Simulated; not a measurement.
# N2Pu2, PBE with spin-orbit coupling: a self-consistent calculation at fixed positions

Program: an electronic-structure code (development build), plane waves with its own PAW datasets. The cell is a known structure type with other elements put in, at an estimated volume. It was generated, and needn't be a real material.

## Input

Lengths are in Å, energies in eV and positions fractional. Keys for the starting density, mixing and convergence are left out.

```yaml
crystal:
  lattice:
    - [0.0, 5.023346, 5.023346]
    - [2.511673, 0.0, 2.511673]
    - [2.511673, 2.511673, 0.0]
  atoms:
    - { symbol: "N", position: [0.25, 0.5, 0.5] }
    - { symbol: Pu, position: [0.0, 0.0, 0.0], spin: 4.31, spin_axis: [0.46086, 0.8673, 0.18814] }
    - { symbol: "N", position: [0.75, 0.5, 0.5] }
    - { symbol: Pu, position: [0.5, 0.0, 0.0], spin: 4.31, spin_axis: [-0.45806, -0.63246, -0.62463] }
kpoints:
  mp_grid: { grid: [3, 6, 6], shift: [0.0, 0.0, 0.0] }
magnetization:
  noncollinear: true
  spin_orbit: true
scf:
  occupations: { method: gaussian, width: 0.194 }
hamiltonian:
  pseudopotentials: { kind: paw_fr }
  xc: pbe
basis:
  ecutwfc: 420
```

## Result

The moments were held by a constraint that the input above leaves out: spin_locking {"lock_directions": true}.

- Free energy: -31112.5715 eV per cell, -7778.1429 eV per atom (its zero depends on the PAW datasets)
- Energy extrapolated to zero smearing: -31112.4934 eV per cell
- Valence electrons: 42
- k-points at the start of the run: 56
- Spin: spinor wavefunctions
- Total spin moment of the cell: about (0.0, 1.0, -1.8) μB

Electrons near each atom are the smooth valence density's integral over a sphere (radii in Å: N 1.02, Pu 1.40). The spheres may overlap, only waves up to 11 Å⁻¹ are summed, and the values aren't ionic charges. The spin moments are the program's own, under a smooth weight round each atom that overlaps its neighbours', so an atom can show some of a neighbour's spin and they needn't add up to the total.

| Atom | Electrons | Spin moment (x, y, z), μB |
|---|---|---|
| N 1 | 4.79 | 0.00, 0.00, 0.01 |
| Pu 2 | 13.25 | 1.59, 3.00, 0.64 |
| N 3 | 4.79 | 0.00, 0.00, 0.01 |
| Pu 4 | 13.25 | -1.58, -2.18, -2.17 |

Long-wave Fourier components of the smooth valence density, as the integral over the cell of the density times exp(-iG·r), in electrons:

| h k l | d, Å | Re | Im |
|---|---|---|---|
| 0 1 0 | 2.900 | 7.46 | 0.00 |
| 2 0 0 | 2.900 | 7.43 | 0.00 |
| 0 0 1 | 2.900 | 7.45 | 0.00 |
| 2 1 1 | 2.900 | 7.41 | 0.00 |
| 0 1 1 | 2.512 | 17.1 | 0.00 |
| 2 0 1 | 2.512 | 17.0 | 0.00 |
| 2 1 0 | 2.512 | 17.1 | 0.00 |
| 3 1 0 | 1.933 | 0.02 | 0.00 |
| 2 2 1 | 1.776 | 7.96 | 0.00 |
| 2 -1 0 | 1.776 | 7.99 | 0.00 |
| 4 1 1 | 1.776 | 7.92 | 0.00 |
| 0 1 -1 | 1.776 | 8.01 | 0.00 |
| 2 0 -1 | 1.776 | 7.99 | 0.00 |
| 2 1 2 | 1.776 | 7.93 | 0.00 |

An open f shell has many self-consistent states, and a run often ends in a higher one.
